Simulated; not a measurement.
# BiPd2CoRbClO4, r2SCAN: a self-consistent calculation at fixed positions

Program: an electronic-structure code (development build), plane waves with its own PAW datasets. The cell is a stack of two films. It was generated, and needn't be a real material.

## Input

Lengths are in Å, energies in eV and positions fractional. Keys for the starting density, mixing and convergence are left out.

```yaml
crystal:
  lattice:
    - [5.004578, 0.063956, -0.086892]
    - [2.557676, 4.433985, -0.056276]
    - [-0.154425, -0.02633, 9.055146]
  atoms:
    - { symbol: Bi, position: [0.835737, 0.295328, 0.047859] }
    - { symbol: Pd, position: [0.17705, 0.600449, 0.123498], spin: 1.0 }
    - { symbol: Pd, position: [0.845019, 0.264235, 0.315546], spin: 1.0 }
    - { symbol: Co, position: [0.48268, 0.974666, 0.225081], spin: 3.0 }
    - { symbol: Rb, position: [0.533325, 0.664773, 0.785778] }
    - { symbol: Cl, position: [0.877381, 0.970319, 0.491298] }
    - { symbol: O, position: [0.031687, 0.145906, 0.574305] }
    - { symbol: O, position: [0.015176, 0.655402, 0.56858] }
    - { symbol: O, position: [0.524091, 0.168503, 0.580607] }
    - { symbol: O, position: [0.221096, 0.29432, 0.858208] }
kpoints:
  mp_grid: { grid: [4, 4, 2], shift: [0.5, 0.0, 0.0] }
magnetization:
  spin_polarized: true
scf:
  occupations: { method: fermi_dirac }
hamiltonian:
  pseudopotentials: { kind: paw }
  xc: r2scan
basis:
  ecutwfc: 500
```

## Result

- Free energy: -38135.0224 eV per cell, -3813.5022 eV per atom (its zero depends on the PAW datasets)
- Energy extrapolated to zero smearing: -38134.9545 eV per cell
- Valence electrons: 108
- k-points at the start of the run: 16
- Spin: collinear
- Total spin moment of the cell: about 1.3 μB

Electrons near each atom are the smooth valence density's integral over a sphere (radii in Å: Bi 1.40, Pd 1.40, Co 1.39, Rb 1.40, Cl 1.28, O 0.95). The spheres may overlap, only waves up to 11 Å⁻¹ are summed, and the values aren't ionic charges. The spin moments are the program's own, from other spheres that don't overlap.

| Atom | Electrons | Spin moment, μB |
|---|---|---|
| Bi 1 | 12.86 | -0.01 |
| Pd 2 | 17.06 | -0.08 |
| Pd 3 | 17.45 | 0.05 |
| Co 4 | 15.81 | 2.22 |
| Rb 5 | 7.50 | 0.00 |
| Cl 6 | 7.77 | 0.00 |
| O 7 | 5.66 | -0.01 |
| O 8 | 5.70 | 0.01 |
| O 9 | 5.51 | 0.00 |
| O 10 | 5.31 | -0.90 |

Long-wave Fourier components of the smooth valence density, as its integral over the cell times exp(-iG·r), in electrons:

| h k l | d, Å | Re | Im |
|---|---|---|---|
| 0 0 1 | 9.051 | 4.50 | -27.7 |
| 0 0 2 | 4.526 | -7.16 | -19.1 |
| 0 1 0 | 4.401 | 1.08 | -17.4 |
| 1 1 0 | 4.396 | 4.35 | -3.02 |
| 1 0 0 | 4.302 | 9.17 | 4.94 |
| 1 1 -1 | 4.006 | -0.16 | 0.58 |
| 0 1 -1 | 3.966 | -9.89 | 9.88 |
| 0 1 1 | 3.950 | -22.3 | -3.11 |
| 1 0 -1 | 3.927 | -10.3 | -8.50 |
| 1 1 1 | 3.905 | -3.14 | -6.26 |
| 1 0 1 | 3.845 | 1.67 | -12.5 |
| 1 1 -2 | 3.206 | -7.03 | 9.49 |
| 0 1 -2 | 3.163 | -18.0 | -6.26 |
| 1 0 -2 | 3.161 | 31.6 | 4.79 |

This state isn't known to be the ground state.
